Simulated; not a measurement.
# Ga4Au4Ca4, PBE: a self-consistent calculation at fixed positions

Program: an electronic-structure code (development build), plane waves with its own PAW datasets. The cell is strained, with displaced atoms. It was generated, and needn't be a real material.

## Input

Lengths are in Å, energies in eV and positions fractional. Keys for the starting density, mixing and convergence are left out.

```yaml
crystal:
  lattice:
    - [7.246015, -0.068218, -0.043841]
    - [-0.042549, 4.639758, -0.070805]
    - [-0.046557, -0.12055, 7.781653]
  atoms:
    - { symbol: Ga, position: [0.18789, 0.229359, 0.086355] }
    - { symbol: Ga, position: [0.316757, 0.701505, 0.575285] }
    - { symbol: Ga, position: [0.691017, 0.252629, 0.432909] }
    - { symbol: Ga, position: [0.794908, 0.762099, 0.911104] }
    - { symbol: Au, position: [0.302946, 0.254593, 0.424046] }
    - { symbol: Au, position: [0.197478, 0.737454, 0.922841] }
    - { symbol: Au, position: [0.796697, 0.252187, 0.080283] }
    - { symbol: Au, position: [0.692235, 0.757906, 0.60317] }
    - { symbol: Ca, position: [0.992179, 0.252373, 0.684916] }
    - { symbol: Ca, position: [0.503471, 0.715098, 0.20597] }
    - { symbol: Ca, position: [0.508562, 0.266408, 0.795711] }
    - { symbol: Ca, position: [0.997145, 0.755419, 0.297289] }
kpoints:
  mp_grid: { grid: [3, 4, 3], shift: [0.0, 0.5, 0.0] }
magnetization:
  spin_polarized: false
scf:
  occupations: { method: fermi_dirac }
  lower_state_search: "off"
hamiltonian:
  pseudopotentials: { kind: paw }
  xc: pbe
basis:
  ecutwfc: 420
```

## Result

- Free energy: -75004.8443 eV per cell, -6250.4037 eV per atom (its zero depends on the PAW datasets)
- Energy extrapolated to zero smearing: -75004.7364 eV per cell
- Valence electrons: 168
- k-points at the start of the run: 18
- Spin: not polarised

Electrons near each atom are the smooth valence density's integral over a sphere (radii in Å: Ga 1.40, Au 1.40, Ca 1.40). The spheres may overlap, only waves up to 11 Å⁻¹ are summed, and the values aren't ionic charges.

| Atom | Electrons |
|---|---|
| Ga 1 | 11.99 |
| Ga 2 | 12.14 |
| Ga 3 | 12.02 |
| Ga 4 | 12.08 |
| Au 5 | 17.94 |
| Au 6 | 17.87 |
| Au 7 | 17.88 |
| Au 8 | 17.98 |
| Ca 9 | 8.47 |
| Ca 10 | 8.46 |
| Ca 11 | 8.48 |
| Ca 12 | 8.43 |

Long-wave Fourier components of the smooth valence density, as its integral over the cell times exp(-iG·r), in electrons:

| h k l | d, Å | Re | Im |
|---|---|---|---|
| 0 0 1 | 7.779 | -1.06 | 2.61 |
| 1 0 0 | 7.245 | -2.53 | 1.93 |
| 1 0 -1 | 5.335 | 26.5 | 3.48 |
| 1 0 1 | 5.269 | 18.2 | -0.79 |
| 0 1 0 | 4.638 | -4.58 | -0.67 |
| 0 1 -1 | 4.039 | 25.4 | 3.69 |
| 1 -1 0 | 3.940 | 3.77 | 5.13 |
| 0 1 1 | 3.930 | -19.7 | 1.67 |
| 0 0 2 | 3.889 | 28.0 | -3.94 |
| 1 1 0 | 3.873 | 3.83 | 2.93 |
| 2 0 0 | 3.622 | -46.7 | -2.56 |
| 1 -1 1 | 3.542 | -15.5 | -2.75 |
| 1 1 -1 | 3.513 | 13.5 | -0.08 |
| 1 -1 -1 | 3.487 | -7.90 | -3.58 |

This state isn't known to be the ground state.
